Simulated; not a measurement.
# TeCs, a composed functional: a self-consistent calculation at fixed positions

Program: an electronic-structure code (development build), plane waves with its own PAW datasets. The system is an isolated atom, molecule or cluster in a periodic box.

## Input

Lengths are in Å, energies in eV and positions fractional. Keys for the starting density, mixing and convergence are left out.

```yaml
crystal:
  lattice:
    - [13.165324, 0.0, 0.0]
    - [0.0, 10.79529, 0.0]
    - [0.0, 0.0, 12.901893]
  atoms:
    - { symbol: Te, position: [0.474434, 0.76702, 0.272297] }
    - { symbol: Cs, position: [0.340717, 0.60461, 0.088229] }
kpoints:
  mp_grid: { grid: [1, 1, 1], shift: [0.0, 0.0, 0.0] }
magnetization:
  spin_polarized: false
scf:
  occupations: { method: fermi_dirac, width: 0.0157 }
  lower_state_search: "off"
hamiltonian:
  pseudopotentials: { kind: paw }
  xc: { exchange: { slater: 0.74, pbe: 0.26 }, correlation: lda }
basis:
  ecutwfc: 420
```

## Result

- Free energy: -12445.7602 eV per cell, -6222.8801 eV per atom (its zero depends on the PAW datasets)
- Energy extrapolated to zero smearing: -12445.7410 eV per cell
- Valence electrons: 25
- k-points at the start of the run: 1
- Spin: not polarised

Electrons near each atom are the smooth valence density's integral over a sphere (radii in Å: Te 1.40, Cs 1.40). The spheres may overlap, only waves up to 11 Å⁻¹ are summed, and the values aren't ionic charges.

| Atom | Electrons |
|---|---|
| Te 1 | 13.99 |
| Cs 2 | 6.67 |

Long-wave Fourier components of the smooth valence density, as its integral over the cell times exp(-iG·r), in electrons:

| h k l | d, Å | Re | Im |
|---|---|---|---|
| 1 0 0 | 13.165 | -20.1 | -9.22 |
| 0 0 1 | 12.902 | 4.48 | -20.0 |
| 0 1 0 | 10.795 | -4.42 | 20.3 |
| 1 0 1 | 9.215 | -7.09 | 12.2 |
| 1 0 -1 | 9.215 | 4.44 | -22.2 |
| 1 1 0 | 8.348 | 7.71 | -12.7 |
| 1 -1 0 | 8.348 | -4.65 | 21.9 |
| 0 1 1 | 8.279 | 12.1 | 3.14 |
| 0 1 -1 | 8.279 | -22.4 | 0.26 |
| 1 1 1 | 7.009 | -7.86 | -0.29 |
| 1 1 -1 | 7.009 | 18.6 | 8.24 |
| 1 -1 1 | 7.009 | 17.6 | 8.07 |
| 1 -1 -1 | 7.009 | -17.5 | -0.22 |
| 2 0 0 | 6.583 | 10.8 | 10.7 |

This state isn't known to be the ground state.
